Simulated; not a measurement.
# O6Na, r2SCAN: a self-consistent calculation at fixed positions

Program: an electronic-structure code (development build), plane waves with its own PAW datasets. The system is an isolated atom, molecule or cluster in a periodic box.

## Input

Lengths are in Å, energies in eV and positions fractional. Keys for the starting density, mixing and convergence are left out.

```yaml
crystal:
  lattice:
    - [11.021443, 0.0, 0.0]
    - [0.0, 11.521197, 0.0]
    - [0.0, 0.0, 10.826862]
  atoms:
    - { symbol: O, position: [0.642565377, 0.440458944, 0.637541206] }
    - { symbol: O, position: [0.356059685, 0.401434532, 0.603950023] }
    - { symbol: O, position: [0.360238986, 0.559506831, 0.362458794] }
    - { symbol: O, position: [0.643940315, 0.597537549, 0.395401287] }
    - { symbol: O, position: [0.461597273, 0.659385107, 0.616786237] }
    - { symbol: O, position: [0.538053736, 0.340614893, 0.376402285] }
    - { symbol: Na, position: [0.500622278, 0.49902469, 0.498657374] }
kpoints:
  mp_grid: { grid: [1, 1, 1], shift: [0.0, 0.0, 0.0] }
magnetization:
  spin_polarized: false
scf:
  occupations: { method: fermi_dirac, width: 0.0152 }
  lower_state_search: "off"
hamiltonian:
  pseudopotentials: { kind: paw }
  xc: r2scan
total_charge: 1
basis:
  ecutwfc: 500
```

## Result

- Free energy: -4849.8204 eV per cell, -692.8315 eV per atom (its zero depends on the PAW datasets)
- Energy extrapolated to zero smearing: -4849.8101 eV per cell
- Valence electrons: 44
- k-points at the start of the run: 1
- Spin: not polarised

Electrons near each atom are the smooth valence density's integral over a sphere (radii in Å: O 0.95, Na 1.40). The spheres may overlap, only waves up to 11 Å⁻¹ are summed, and the values aren't ionic charges.

| Atom | Electrons |
|---|---|
| O 1 | 4.99 |
| O 2 | 4.99 |
| O 3 | 4.99 |
| O 4 | 4.99 |
| O 5 | 4.99 |
| O 6 | 4.99 |
| Na 7 | 8.57 |

Long-wave Fourier components of the smooth valence density, as its integral over the cell times exp(-iG·r), in electrons:

| h k l | d, Å | Re | Im |
|---|---|---|---|
| 0 1 0 | 11.521 | -34.8 | -0.08 |
| 1 0 0 | 11.021 | -33.9 | 0.08 |
| 0 0 1 | 10.827 | -33.3 | -0.27 |
| 1 1 0 | 7.964 | 26.7 | -0.06 |
| 1 -1 0 | 7.964 | 26.1 | -0.14 |
| 0 1 1 | 7.890 | 27.3 | 0.14 |
| 0 1 -1 | 7.890 | 26.1 | -0.25 |
| 1 0 1 | 7.724 | 26.8 | 0.30 |
| 1 0 -1 | 7.724 | 25.6 | -0.33 |
| 1 1 1 | 6.415 | -17.9 | -0.12 |
| 1 1 -1 | 6.415 | -23.0 | 0.37 |
| 1 -1 1 | 6.415 | -22.2 | -0.25 |
| 1 -1 -1 | 6.415 | -20.1 | 0.18 |
| 0 2 0 | 5.761 | 15.0 | 0.12 |

This state isn't known to be the ground state.
